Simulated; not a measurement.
# Ir2Mn2, PBE: a self-consistent calculation at fixed positions

Program: an electronic-structure code (development build), plane waves with its own PAW datasets. The cell is a crystal's, with a point defect. It was generated, and needn't be a real material.

## Input

Lengths are in Å, energies in eV and positions fractional. Keys for the starting density, mixing and convergence are left out.

```yaml
crystal:
  lattice:
    - [3.913005, 0.065053, -0.047936]
    - [0.065053, 3.897441, 0.013224]
    - [-0.0453, 0.012497, 3.608684]
  atoms:
    - { symbol: Ir, position: [0.015534, 0.478206, 0.482102] }
    - { symbol: Mn, position: [0.485645, 0.0078, 0.495509] }
    - { symbol: Mn, position: [0.998341, 0.990307, 0.008674] }
    - { symbol: Ir, position: [0.513727, 0.532357, 0.005683] }
kpoints:
  mp_grid: { grid: [5, 5, 5], shift: [0.0, 0.0, 0.5] }
magnetization:
  spin_polarized: false
scf:
  occupations: { method: fermi_dirac }
  lower_state_search: "off"
hamiltonian:
  pseudopotentials: { kind: paw }
  xc: pbe
basis:
  ecutwfc: 420
```

## Result

- Free energy: -31668.2300 eV per cell, -7917.0575 eV per atom (its zero depends on the PAW datasets)
- Energy extrapolated to zero smearing: -31668.1321 eV per cell
- Valence electrons: 64
- k-points at the start of the run: 63
- Spin: not polarised

Electrons near each atom are the smooth valence density's integral over a sphere (radii in Å: Ir 1.40, Mn 1.40). The spheres may overlap, only waves up to 11 Å⁻¹ are summed, and the values aren't ionic charges.

| Atom | Electrons |
|---|---|
| Ir 1 | 16.12 |
| Mn 2 | 14.76 |
| Mn 3 | 14.76 |
| Ir 4 | 16.12 |

Long-wave Fourier components of the smooth valence density, as its integral over the cell times exp(-iG·r), in electrons:

| h k l | d, Å | Re | Im |
|---|---|---|---|
| 1 0 0 | 3.910 | 0.04 | -1.10 |
| 0 1 0 | 3.896 | -0.25 | 0.94 |
| 0 0 1 | 3.608 | 0.06 | -2.68 |
| 1 1 0 | 2.807 | -0.40 | -2.73 |
| 1 -1 0 | 2.715 | 0.27 | 1.28 |
| 1 0 -1 | 2.685 | 1.87 | 3.53 |
| 0 1 1 | 2.657 | -0.02 | 4.48 |
| 0 1 -1 | 2.637 | 0.08 | 3.50 |
| 1 0 1 | 2.619 | 1.86 | 1.62 |
| 1 1 -1 | 2.229 | 29.8 | -1.05 |
| 1 1 1 | 2.202 | 29.2 | -0.41 |
| 1 -1 -1 | 2.193 | 28.9 | -0.31 |
| 1 -1 1 | 2.146 | 28.4 | 0.23 |
| 2 0 0 | 1.955 | 25.0 | -0.53 |

This state isn't known to be the ground state.
